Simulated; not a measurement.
# O2LiCr, a composed functional: a self-consistent calculation at fixed positions

Program: an electronic-structure code (development build), plane waves with its own PAW datasets. The cell is a known structure type with other elements put in, then strained and with its atoms displaced. It was generated, and needn't be a real material.

## Input

Lengths are in Å, energies in eV and positions fractional. Keys for the starting density, mixing and convergence are left out.

```yaml
crystal:
  lattice:
    - [1.396227, 2.434513, -0.000202]
    - [-1.399701, 2.436519, -0.005653]
    - [0.012414, -1.630655, 5.777326]
  atoms:
    - { symbol: O, position: [0.13841, 0.127468, 0.429684] }
    - { symbol: O, position: [0.877574, 0.829271, 0.625612] }
    - { symbol: Li, position: [0.891848, 0.95482, 0.988237] }
    - { symbol: Cr, position: [0.515944, 0.462002, 0.508005], spin: 3.0 }
kpoints:
  mp_grid: { grid: [7, 7, 3], shift: [0, 0, 0] }
magnetization:
  spin_polarized: true
scf:
  occupations: { method: fermi_dirac }
hamiltonian:
  pseudopotentials: { kind: paw }
  xc:
    exchange: pbe
    correlation: pbe
    exx: { coeff: 0.448, omega: 0.131 }
basis:
  ecutwfc: 420
```

## Result

- Free energy: -4711.0036 eV per cell, -1177.7509 eV per atom (its zero depends on the PAW datasets)
- Energy extrapolated to zero smearing: -4710.9984 eV per cell
- Valence electrons: 29
- k-points at the start of the run: 74
- Spin: collinear
- Total spin moment of the cell: about 2.1 μB

Electrons near each atom are the smooth valence density's integral over a sphere (radii in Å: O 0.95, Li 1.40, Cr 1.40). The spheres may overlap, only waves up to 11 Å⁻¹ are summed, and the values aren't ionic charges. The spin moments are the program's own, from other spheres that don't overlap.

| Atom | Electrons | Spin moment, μB |
|---|---|---|
| O 1 | 6.30 | -0.06 |
| O 2 | 6.17 | 0.00 |
| Li 3 | 2.62 | -0.06 |
| Cr 4 | 17.82 | 1.80 |

Long-wave Fourier components of the smooth valence density, as the integral over the cell of the density times exp(-iG·r), in electrons:

| h k l | d, Å | Re | Im |
|---|---|---|---|
| 0 0 1 | 5.775 | -18.9 | 2.41 |
| 0 0 2 | 2.888 | 13.4 | -1.63 |
| 1 1 -1 | 2.413 | -1.32 | 1.22 |
| 0 1 0 | 2.401 | -1.53 | -0.79 |
| 1 0 0 | 2.401 | -1.27 | 1.56 |
| 1 1 0 | 2.343 | 7.25 | 2.29 |
| 0 1 -1 | 2.339 | 8.89 | 2.49 |
| 1 0 -1 | 2.333 | 8.06 | 0.41 |
| 1 1 -2 | 2.125 | 1.85 | -0.03 |
| 1 0 1 | 2.117 | 1.63 | 1.47 |
| 0 1 1 | 2.113 | 1.96 | 2.12 |
| 0 1 -2 | 1.992 | -7.84 | -3.63 |
| 1 1 1 | 1.990 | -8.45 | 0.96 |
| 1 0 -2 | 1.984 | -8.05 | -0.13 |

This state isn't known to be the ground state. A hybrid can settle in a wrong state on a partly filled d or f shell, so these values are doubtful.
